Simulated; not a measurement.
# Cu2SrSb2, a composed functional: a self-consistent calculation at fixed positions

Program: an electronic-structure code (development build), plane waves with its own PAW datasets. The cell is a known structure type with other elements put in, then strained and with its atoms displaced. It was generated, and needn't be a real material.

## Input

Lengths are in Å, energies in eV and positions fractional. Keys for the starting density, mixing and convergence are left out.

```yaml
crystal:
  lattice:
    - [-7.7e-05, 4.594365, -3.0e-06]
    - [4.594721, -7.7e-05, -9.3e-05]
    - [2.297434, 2.297148, -5.550661]
  atoms:
    - { symbol: Cu, position: [0.702487, 0.244642, 0.528721] }
    - { symbol: Cu, position: [0.190834, 0.701765, 0.554731] }
    - { symbol: Sr, position: [0.992232, 0.985334, 0.022381] }
    - { symbol: Sb, position: [0.359333, 0.367168, 0.252745] }
    - { symbol: Sb, position: [0.652243, 0.561835, 0.755877] }
kpoints:
  mp_grid: { grid: [4, 4, 3], shift: [0.5, 0.5, 0.0] }
magnetization:
  spin_polarized: false
scf:
  occupations: { method: fermi_dirac }
  lower_state_search: "off"
hamiltonian:
  pseudopotentials: { kind: paw }
  xc: { exchange: r2scan, correlation: pbe }
basis:
  ecutwfc: 500
```

## Result

- Free energy: -29815.0256 eV per cell, -5963.0051 eV per atom (its zero depends on the PAW datasets)
- Energy extrapolated to zero smearing: -29815.0128 eV per cell
- Valence electrons: 78
- k-points at the start of the run: 24
- Spin: not polarised

Electrons near each atom are the smooth valence density's integral over a sphere (radii in Å: Cu 1.40, Sr 1.40, Sb 1.40). The spheres may overlap, only waves up to 11 Å⁻¹ are summed, and the values aren't ionic charges.

| Atom | Electrons |
|---|---|
| Cu 1 | 18.52 |
| Cu 2 | 18.55 |
| Sr 3 | 7.99 |
| Sb 4 | 13.19 |
| Sb 5 | 13.37 |

Long-wave Fourier components of the smooth valence density, as its integral over the cell times exp(-iG·r), in electrons:

| h k l | d, Å | Re | Im |
|---|---|---|---|
| 0 0 1 | 5.551 | -25.9 | 7.93 |
| 0 1 1 | 4.245 | -4.74 | -3.02 |
| 0 1 0 | 4.245 | -16.0 | -4.25 |
| 1 0 1 | 4.245 | -10.2 | 0.67 |
| 1 0 0 | 4.245 | -6.10 | 1.19 |
| 1 -1 0 | 3.249 | -7.29 | -9.88 |
| 1 1 1 | 3.249 | -5.60 | -4.21 |
| 0 1 2 | 2.882 | 18.8 | 1.25 |
| 0 1 -1 | 2.882 | 19.3 | 5.99 |
| 1 0 2 | 2.882 | 10.8 | -1.23 |
| 1 0 -1 | 2.882 | 15.1 | -1.25 |
| 1 -1 -1 | 2.804 | 25.1 | 13.4 |
| 1 -1 1 | 2.804 | 36.9 | -4.87 |
| 1 1 2 | 2.804 | 32.1 | -1.22 |

This state isn't known to be the ground state.
